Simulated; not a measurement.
# Be2Li2P2C3CaNi, r2SCAN: a self-consistent calculation at fixed positions

Program: an electronic-structure code (development build), plane waves with its own PAW datasets. The cell is a stack of two films. It was generated, and needn't be a real material.

## Input

Lengths are in Å, energies in eV and positions fractional. Keys for the starting density, mixing and convergence are left out.

```yaml
crystal:
  lattice:
    - [3.744011, -0.173228, -0.108351]
    - [0.173228, -3.665627, -0.108392]
    - [-0.310604, 0.31072, 9.896873]
  atoms:
    - { symbol: Be, position: [0.247435, 0.915121, 0.299553] }
    - { symbol: Be, position: [0.731102, 0.42486, 0.28623] }
    - { symbol: Li, position: [0.239853, 0.37589, 0.077327] }
    - { symbol: Li, position: [0.79626, 0.949122, 0.502282] }
    - { symbol: P, position: [0.237022, 0.415023, 0.415021] }
    - { symbol: P, position: [0.759651, 0.940638, 0.166028] }
    - { symbol: C, position: [0.077289, 0.994994, 0.689949] }
    - { symbol: C, position: [0.515944, 0.439562, 0.684623] }
    - { symbol: C, position: [0.547745, 0.992774, 0.872435] }
    - { symbol: Ca, position: [0.052009, 0.500172, 0.854754] }
    - { symbol: Ni, position: [0.541817, 0.978011, 0.702936] }
kpoints:
  mp_grid: { grid: [5, 5, 2], shift: [0.0, 0.5, 0.5] }
magnetization:
  spin_polarized: false
scf:
  occupations: { method: fermi_dirac }
  lower_state_search: "off"
hamiltonian:
  pseudopotentials: { kind: paw }
  xc: r2scan
basis:
  ecutwfc: 500
```

## Result

- Free energy: -10529.2337 eV per cell, -957.2031 eV per atom (its zero depends on the PAW datasets)
- Energy extrapolated to zero smearing: -10529.1568 eV per cell
- Valence electrons: 60
- k-points at the start of the run: 25
- Spin: not polarised

Electrons near each atom are the smooth valence density's integral over a sphere (radii in Å: Be 1.31, Li 1.40, P 1.39, C 1.06, Ca 1.40, Ni 1.38). The spheres may overlap, only waves up to 11 Å⁻¹ are summed, and the values aren't ionic charges.

| Atom | Electrons |
|---|---|
| Be 1 | 2.24 |
| Be 2 | 2.22 |
| Li 3 | 2.70 |
| Li 4 | 3.02 |
| P 5 | 4.70 |
| P 6 | 4.71 |
| C 7 | 3.72 |
| C 8 | 3.69 |
| C 9 | 3.71 |
| Ca 10 | 8.78 |
| Ni 11 | 19.65 |

Long-wave Fourier components of the smooth valence density, as its integral over the cell times exp(-iG·r), in electrons:

| h k l | d, Å | Re | Im |
|---|---|---|---|
| 0 0 1 | 9.872 | -2.58 | 22.9 |
| 0 0 2 | 4.936 | -18.5 | -3.46 |
| 1 0 0 | 3.727 | -9.95 | 1.51 |
| 0 1 0 | 3.649 | 11.8 | 0.12 |
| 1 0 -1 | 3.553 | 7.18 | 9.23 |
| 0 1 -1 | 3.488 | -4.67 | -11.2 |
| 1 0 1 | 3.424 | 3.65 | -12.5 |
| 0 1 1 | 3.361 | -8.03 | 9.94 |
| 0 0 3 | 3.291 | 5.24 | -9.62 |
| 1 0 -2 | 3.058 | 5.80 | -13.4 |
| 0 1 -2 | 3.017 | -11.2 | 10.5 |
| 1 0 2 | 2.897 | 14.1 | 7.35 |
| 0 1 2 | 2.858 | -9.52 | -13.7 |
| 1 1 0 | 2.734 | -18.0 | 8.23 |

This state isn't known to be the ground state.
